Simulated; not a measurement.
# TeBe, a composed functional: a self-consistent calculation at fixed positions

Program: an electronic-structure code (development build), plane waves with its own PAW datasets. The cell is a known structure type with other elements put in, then strained and with its atoms displaced. It was generated, and needn't be a real material.

## Input

Lengths are in Å, energies in eV and positions fractional. Keys for the starting density, mixing and convergence are left out.

```yaml
crystal:
  lattice:
    - [0.119079, 2.71343, 2.906333]
    - [2.937702, 0.017748, 3.007664]
    - [2.925153, 2.802212, 0.030297]
  atoms:
    - { symbol: Te, position: [0.263748, 0.250233, 0.257005] }
    - { symbol: Be, position: [0.004322, 0.999544, 0.981889] }
kpoints:
  mp_grid: { grid: [3, 3, 3], shift: [0, 0, 0] }
magnetization:
  spin_polarized: false
scf:
  occupations: { method: fermi_dirac, width: 0.0117 }
hamiltonian:
  pseudopotentials: { kind: paw }
  xc: { preset: r2scan0, exx: 0.091 }
basis:
  ecutwfc: 500
```

## Result

The hybrid ran on the mesh above. Its free energy and density were then corrected to a 6×5×5 mesh, by adding the change that an r2SCAN run showed between the two meshes.

- Free energy: -7089.0214 eV per cell, -3544.5107 eV per atom (its zero depends on the PAW datasets)
- Valence electrons: 18
- k-points at the start of the run: 14
- Spin: not polarised

Electrons near each atom are the smooth valence density's integral over a sphere (radii in Å: Te 1.40, Be 1.31). The spheres may overlap, only waves up to 11 Å⁻¹ are summed, and the values aren't ionic charges.

| Atom | Electrons |
|---|---|
| Te 1 | 14.29 |
| Be 2 | 1.82 |

Long-wave Fourier components of the smooth valence density, as its integral over the cell times exp(-iG·r), in electrons:

| h k l | d, Å | Re | Im |
|---|---|---|---|
| 1 1 1 | 3.354 | 2.04 | 10.3 |
| 0 1 0 | 3.323 | 0.66 | -10.3 |
| 0 0 1 | 3.313 | 0.22 | -10.2 |
| 1 0 0 | 3.174 | -0.25 | -9.84 |
| 1 1 0 | 2.939 | -8.75 | 0.82 |
| 0 1 1 | 2.868 | -8.59 | 0.45 |
| 1 0 1 | 2.747 | -8.21 | 1.18 |
| 1 2 1 | 2.102 | 6.39 | -0.82 |
| 0 1 -1 | 2.034 | 6.10 | 0.25 |
| 1 1 2 | 2.023 | 6.00 | -1.03 |
| 1 0 -1 | 2.007 | 5.95 | -0.23 |
| 2 1 1 | 1.981 | 5.77 | -1.23 |
| 1 -1 0 | 1.946 | 5.70 | -0.46 |
| 1 2 0 | 1.786 | 0.35 | 5.02 |

This state isn't known to be the ground state.
